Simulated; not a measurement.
# LiGa15N16, PBE: a self-consistent calculation at fixed positions

Program: an electronic-structure code (development build), plane waves with its own PAW datasets. The cell is a crystal's, with a point defect. It was generated, and needn't be a real material.

## Input

Lengths are in Å, energies in eV and positions fractional. Keys for the starting density, mixing and convergence are left out.

```yaml
crystal:
  lattice:
    - [-4.55766484, 4.55766484, 4.55766484]
    - [4.55766484, -4.55766484, 4.55766484]
    - [4.55766484, 4.55766484, -4.55766484]
  atoms:
    - { symbol: Li, position: [0.0, 0.0, 0.0] }
    - { symbol: Ga, position: [0.0, 0.25, 0.75] }
    - { symbol: Ga, position: [0.0, 0.5, 0.5] }
    - { symbol: Ga, position: [0.0, 0.75, 0.25] }
    - { symbol: Ga, position: [0.25, 0.0, 0.75] }
    - { symbol: Ga, position: [0.25, 0.25, 0.5] }
    - { symbol: Ga, position: [0.25, 0.5, 0.25] }
    - { symbol: Ga, position: [0.25, 0.75, 0.0] }
    - { symbol: Ga, position: [0.5, 0.0, 0.5] }
    - { symbol: Ga, position: [0.5, 0.25, 0.25] }
    - { symbol: Ga, position: [0.5, 0.5, 0.0] }
    - { symbol: Ga, position: [0.5, 0.75, 0.75] }
    - { symbol: Ga, position: [0.75, 0.0, 0.25] }
    - { symbol: Ga, position: [0.75, 0.25, 0.0] }
    - { symbol: Ga, position: [0.75, 0.5, 0.75] }
    - { symbol: Ga, position: [0.75, 0.75, 0.5] }
    - { symbol: "N", position: [0.25, 0.25, 0.25], spin: 1.0 }
    - { symbol: "N", position: [0.25, 0.5, 0.0] }
    - { symbol: "N", position: [0.25, 0.75, 0.75] }
    - { symbol: "N", position: [0.25, 0.0, 0.5] }
    - { symbol: "N", position: [0.5, 0.25, 0.0] }
    - { symbol: "N", position: [0.5, 0.5, 0.75] }
    - { symbol: "N", position: [0.5, 0.75, 0.5] }
    - { symbol: "N", position: [0.5, 0.0, 0.25] }
    - { symbol: "N", position: [0.75, 0.25, 0.75] }
    - { symbol: "N", position: [0.75, 0.5, 0.5] }
    - { symbol: "N", position: [0.75, 0.75, 0.25] }
    - { symbol: "N", position: [0.75, 0.0, 0.0], spin: 1.0 }
    - { symbol: "N", position: [0.0, 0.25, 0.5] }
    - { symbol: "N", position: [0.0, 0.5, 0.25] }
    - { symbol: "N", position: [0.0, 0.75, 0.0], spin: 1.0 }
    - { symbol: "N", position: [0.0, 0.0, 0.75], spin: 1.0 }
kpoints:
  mp_grid: { grid: [3, 3, 3], shift: [0.0, 0.0, 0.0] }
magnetization:
  spin_polarized: true
scf:
  occupations: { method: gaussian, width: 0.0137 }
hamiltonian:
  pseudopotentials: { kind: paw }
  xc: pbe
basis:
  ecutwfc: 420
```

## Result

- Free energy: -63104.4472 eV per cell, -1972.0140 eV per atom (its zero depends on the PAW datasets)
- Energy extrapolated to zero smearing: -63104.4463 eV per cell
- Valence electrons: 278
- k-points at the start of the run: 4
- Spin: collinear

Electrons near each atom are the smooth valence density's integral over a sphere (radii in Å: Li 1.40, Ga 1.40, N 1.02). The spheres may overlap, only waves up to 11 Å⁻¹ are summed, and the values aren't ionic charges. The spin moments are the program's own, from other spheres that don't overlap.

| Atom | Electrons | Spin moment, μB |
|---|---|---|
| Li 1 | 3.78 | 0.01 |
| Ga 2 | 12.77 | 0.00 |
| Ga 3 | 12.79 | 0.00 |
| Ga 4 | 12.77 | 0.00 |
| Ga 5 | 12.77 | 0.00 |
| Ga 6 | 12.77 | 0.00 |
| Ga 7 | 12.77 | 0.00 |
| Ga 8 | 12.77 | 0.00 |
| Ga 9 | 12.79 | 0.00 |
| Ga 10 | 12.77 | 0.00 |
| Ga 11 | 12.79 | 0.00 |
| Ga 12 | 12.77 | 0.00 |
| Ga 13 | 12.77 | 0.00 |
| Ga 14 | 12.77 | 0.00 |
| Ga 15 | 12.77 | 0.00 |
| Ga 16 | 12.77 | 0.00 |
| N 17 | 4.83 | 0.13 |
| N 18 | 4.94 | 0.01 |
| N 19 | 4.94 | 0.01 |
| N 20 | 4.94 | 0.01 |
| N 21 | 4.94 | 0.01 |
| N 22 | 4.94 | 0.01 |
| N 23 | 4.94 | 0.01 |
| N 24 | 4.94 | 0.01 |
| N 25 | 4.94 | 0.01 |
| N 26 | 4.94 | 0.01 |
| N 27 | 4.94 | 0.01 |
| N 28 | 4.83 | 0.13 |
| N 29 | 4.94 | 0.01 |
| N 30 | 4.94 | 0.01 |
| N 31 | 4.83 | 0.13 |
| N 32 | 4.83 | 0.13 |

Long-wave Fourier components of the smooth valence density, as its integral over the cell times exp(-iG·r), in electrons:

| h k l | d, Å | Re | Im |
|---|---|---|---|
| 0 0 1 | 6.446 | -9.01 | 0.00 |
| 0 1 0 | 6.446 | -9.01 | 0.00 |
| 0 1 -1 | 6.446 | -9.01 | 0.00 |
| 1 0 0 | 6.446 | -9.01 | 0.00 |
| 1 0 -1 | 6.446 | -9.01 | 0.00 |
| 1 -1 0 | 6.446 | -9.01 | 0.00 |
| 1 1 -1 | 4.558 | -8.38 | 0.00 |
| 1 -1 1 | 4.558 | -8.38 | 0.00 |
| 1 -1 -1 | 4.558 | -8.38 | 0.00 |
| 0 1 1 | 3.721 | -7.80 | 0.03 |
| 0 1 -2 | 3.721 | -7.80 | 0.03 |
| 0 2 -1 | 3.721 | -7.80 | -0.03 |
| 1 0 1 | 3.721 | -7.80 | 0.03 |
| 1 0 -2 | 3.721 | -7.80 | 0.03 |

This state isn't known to be the ground state.
